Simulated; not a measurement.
# PbSr3O, r2SCAN: a self-consistent calculation at fixed positions

Program: an electronic-structure code (development build), plane waves with its own PAW datasets. The cell is a known structure type with other elements put in, then strained and with its atoms displaced. It was generated, and needn't be a real material.

## Input

Lengths are in Å, energies in eV and positions fractional. Keys for the starting density, mixing and convergence are left out.

```yaml
crystal:
  lattice:
    - [5.205671, -0.095886, 0.064931]
    - [-0.095886, 5.18592, 0.042944]
    - [0.064931, 0.042944, 5.361401]
  atoms:
    - { symbol: Pb, position: [0.037006, 0.995832, 0.978001] }
    - { symbol: Sr, position: [0.938006, 0.563037, 0.496843] }
    - { symbol: Sr, position: [0.508901, 0.977297, 0.492628] }
    - { symbol: Sr, position: [0.48, 0.492894, 0.024394] }
    - { symbol: O, position: [0.526315, 0.533558, 0.51178] }
kpoints:
  mp_grid: { grid: [4, 4, 4], shift: [0.0, 0.0, 0.5] }
magnetization:
  spin_polarized: false
scf:
  occupations: { method: fermi_dirac }
  lower_state_search: "off"
hamiltonian:
  pseudopotentials: { kind: paw }
  xc: r2scan
basis:
  ecutwfc: 500
```

## Result

- Free energy: -23159.5604 eV per cell, -4631.9121 eV per atom (its zero depends on the PAW datasets)
- Energy extrapolated to zero smearing: -23159.5591 eV per cell
- Valence electrons: 50
- k-points at the start of the run: 32
- Spin: not polarised

Electrons near each atom are the smooth valence density's integral over a sphere (radii in Å: Pb 1.40, Sr 1.40, O 0.95). The spheres may overlap, only waves up to 11 Å⁻¹ are summed, and the values aren't ionic charges.

| Atom | Electrons |
|---|---|
| Pb 1 | 12.14 |
| Sr 2 | 8.21 |
| Sr 3 | 8.10 |
| Sr 4 | 8.02 |
| O 5 | 5.71 |

Long-wave Fourier components of the smooth valence density, as the integral over the cell of the density times exp(-iG·r), in electrons:

| h k l | d, Å | Re | Im |
|---|---|---|---|
| 0 0 1 | 5.360 | -1.71 | 0.39 |
| 1 0 0 | 5.202 | -2.18 | 0.60 |
| 0 1 0 | 5.183 | -0.91 | 5.01 |
| 1 0 1 | 3.780 | 9.01 | -4.34 |
| 0 1 1 | 3.758 | 8.11 | -2.54 |
| 1 -1 0 | 3.742 | 10.1 | -4.61 |
| 0 1 -1 | 3.695 | 8.16 | -5.69 |
| 1 0 -1 | 3.687 | 8.49 | -7.98 |
| 1 1 0 | 3.605 | 7.78 | -3.26 |
| 1 -1 1 | 3.076 | 15.6 | 1.57 |
| 1 -1 -1 | 3.060 | 14.9 | -0.27 |
| 1 1 1 | 3.033 | 17.3 | 2.28 |
| 1 1 -1 | 2.952 | 15.9 | 0.42 |
| 0 0 2 | 2.680 | 22.4 | 0.46 |

This state isn't known to be the ground state.
